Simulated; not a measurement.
# Mn10C4, r2SCAN: a self-consistent calculation at fixed positions

Program: an electronic-structure code (development build), plane waves with its own PAW datasets. The cell is strained, with displaced atoms. It was generated, and needn't be a real material.

## Input

Lengths are in Å, energies in eV and positions fractional. Keys for the starting density, mixing and convergence are left out.

```yaml
crystal:
  lattice:
    - [-0.008843, 4.707027, -0.119253]
    - [5.892194, -2.364766, 0.246584]
    - [0.528845, 0.130007, -4.93426]
  atoms:
    - { symbol: Mn, position: [0.205049, 0.197807, 0.561338] }
    - { symbol: Mn, position: [0.981726, 0.799463, 0.939343] }
    - { symbol: Mn, position: [0.803101, 0.794068, 0.419117] }
    - { symbol: Mn, position: [0.998129, 0.200675, 0.077857] }
    - { symbol: Mn, position: [0.816102, 0.441737, 0.693516] }
    - { symbol: Mn, position: [0.37169, 0.568745, 0.791022] }
    - { symbol: Mn, position: [0.180954, 0.551365, 0.296716] }
    - { symbol: Mn, position: [0.640086, 0.44564, 0.214645] }
    - { symbol: Mn, position: [0.584804, 0.004138, 0.765106] }
    - { symbol: Mn, position: [0.414851, 0.000731, 0.250054] }
    - { symbol: C, position: [0.412307, 0.229471, 0.91655] }
    - { symbol: C, position: [0.217658, 0.779042, 0.563673] }
    - { symbol: C, position: [0.594659, 0.778986, 0.072024] }
    - { symbol: C, position: [0.810298, 0.224259, 0.416827] }
kpoints:
  mp_grid: { grid: [4, 3, 4], shift: [0.5, 0.5, 0.5] }
magnetization:
  spin_polarized: false
scf:
  occupations: { method: fermi_dirac }
  lower_state_search: "off"
hamiltonian:
  pseudopotentials: { kind: paw }
  xc: r2scan
basis:
  ecutwfc: 500
```

## Result

- Free energy: -40040.8086 eV per cell, -2860.0578 eV per atom (its zero depends on the PAW datasets)
- Energy extrapolated to zero smearing: -40040.5203 eV per cell
- Valence electrons: 166
- k-points at the start of the run: 24
- Spin: not polarised

Electrons near each atom are the smooth valence density's integral over a sphere (radii in Å: Mn 1.40, C 1.06). The spheres may overlap, only waves up to 11 Å⁻¹ are summed, and the values aren't ionic charges.

| Atom | Electrons |
|---|---|
| Mn 1 | 15.01 |
| Mn 2 | 15.18 |
| Mn 3 | 15.05 |
| Mn 4 | 15.25 |
| Mn 5 | 15.24 |
| Mn 6 | 15.16 |
| Mn 7 | 15.32 |
| Mn 8 | 15.20 |
| Mn 9 | 15.32 |
| Mn 10 | 15.37 |
| C 11 | 3.92 |
| C 12 | 3.93 |
| C 13 | 4.06 |
| C 14 | 4.02 |

Long-wave Fourier components of the smooth valence density, as the integral over the cell of the density times exp(-iG·r), in electrons:

| h k l | d, Å | Re | Im |
|---|---|---|---|
| 0 1 0 | 5.874 | -4.90 | 0.32 |
| 0 0 1 | 4.944 | -0.79 | -3.29 |
| 1 -1 0 | 4.378 | 0.14 | -0.34 |
| 1 0 0 | 4.353 | 1.27 | 2.04 |
| 0 1 1 | 3.931 | 2.74 | 1.91 |
| 0 1 -1 | 3.650 | 3.49 | 1.37 |
| 1 0 1 | 3.397 | -0.63 | -0.79 |
| 1 -1 1 | 3.311 | -5.62 | 0.96 |
| 1 -1 -1 | 3.245 | 3.25 | 3.28 |
| 1 0 -1 | 3.151 | 3.87 | 4.98 |
| 1 -2 0 | 3.022 | -7.06 | -2.38 |
| 1 1 0 | 2.997 | -11.2 | -1.33 |
| 0 2 0 | 2.937 | 8.89 | -1.81 |
| 1 1 1 | 2.672 | 11.7 | 3.59 |

This state isn't known to be the ground state. Spin polarisation was switched off, and a magnetic state may lie much lower.
